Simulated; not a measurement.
# SnMn3N, r2SCAN with spin-orbit coupling: a self-consistent calculation at fixed positions

Program: an electronic-structure code (development build), plane waves with its own PAW datasets. The cell matches entry 1009050 of the Crystallography Open Database, at 1.037 times its volume per atom.

## Input

Lengths are in Å, energies in eV and positions fractional. Keys for the starting density, mixing and convergence are left out.

```yaml
crystal:
  lattice:
    - [4.109742, 0.0, 0.0]
    - [0.0, 4.109742, 0.0]
    - [0.0, 0.0, 4.109742]
  atoms:
    - { symbol: Sn, position: [0.0, 0.0, 0.0] }
    - { symbol: Mn, position: [0.0, 0.5, 0.5], spin: 4.5, spin_axis: [0.0, 0.0, 1.0] }
    - { symbol: Mn, position: [0.5, 0.0, 0.5], spin: -4.5, spin_axis: [0.0, 0.0, 1.0] }
    - { symbol: Mn, position: [0.5, 0.5, 0.0], spin: 4.5, spin_axis: [0.0, 0.0, 1.0] }
    - { symbol: "N", position: [0.5, 0.5, 0.5] }
kpoints:
  mp_grid: { grid: [5, 5, 5], shift: [0.5, 0.5, 0.5] }
magnetization:
  noncollinear: true
  spin_orbit: true
scf:
  occupations: { method: fermi_dirac, width: 0.0517 }
hamiltonian:
  pseudopotentials: { kind: paw_fr }
  xc: r2scan
basis:
  ecutwfc: 500
```

## Result

- Free energy: -18123.5311 eV per cell, -3624.7062 eV per atom (its zero depends on the PAW datasets)
- Energy extrapolated to zero smearing: -18123.5210 eV per cell
- Valence electrons: 64
- k-points at the start of the run: 27
- Spin: spinor wavefunctions
- Total spin moment of the cell: about (0.0, 0.0, 3.7) μB

Electrons near each atom are the smooth valence density's integral over a sphere (radii in Å: Sn 1.40, Mn 1.40, N 1.02). The spheres may overlap, only waves up to 11 Å⁻¹ are summed, and the values aren't ionic charges. The spin moments are the program's own, under a smooth weight round each atom that overlaps its neighbours', so an atom can show some of a neighbour's spin and they needn't add up to the total.

| Atom | Electrons | Spin moment (x, y, z), μB |
|---|---|---|
| Sn 1 | 12.47 | 0.00, 0.00, -0.02 |
| Mn 2 | 14.51 | 0.00, 0.00, 3.41 |
| Mn 3 | 14.52 | 0.00, 0.00, -3.37 |
| Mn 4 | 14.51 | 0.00, 0.00, 3.41 |
| N 5 | 5.04 | 0.00, 0.00, 0.18 |

Long-wave Fourier components of the smooth valence density, as its integral over the cell times exp(-iG·r), in electrons:

| h k l | d, Å | Re | Im |
|---|---|---|---|
| 0 0 1 | 4.110 | -5.93 | 0.00 |
| 0 1 0 | 4.110 | -5.88 | 0.00 |
| 1 0 0 | 4.110 | -5.94 | 0.00 |
| 0 1 1 | 2.906 | 1.09 | 0.00 |
| 0 1 -1 | 2.906 | 1.09 | 0.00 |
| 1 0 1 | 2.906 | 1.07 | 0.00 |
| 1 0 -1 | 2.906 | 1.07 | 0.00 |
| 1 1 0 | 2.906 | 1.09 | 0.00 |
| 1 -1 0 | 2.906 | 1.09 | 0.00 |
| 1 1 1 | 2.373 | 30.1 | 0.00 |
| 1 1 -1 | 2.373 | 30.1 | 0.00 |
| 1 -1 1 | 2.373 | 30.1 | 0.00 |
| 1 -1 -1 | 2.373 | 30.1 | 0.00 |
| 0 0 2 | 2.055 | 30.8 | 0.00 |

This state isn't known to be the ground state.
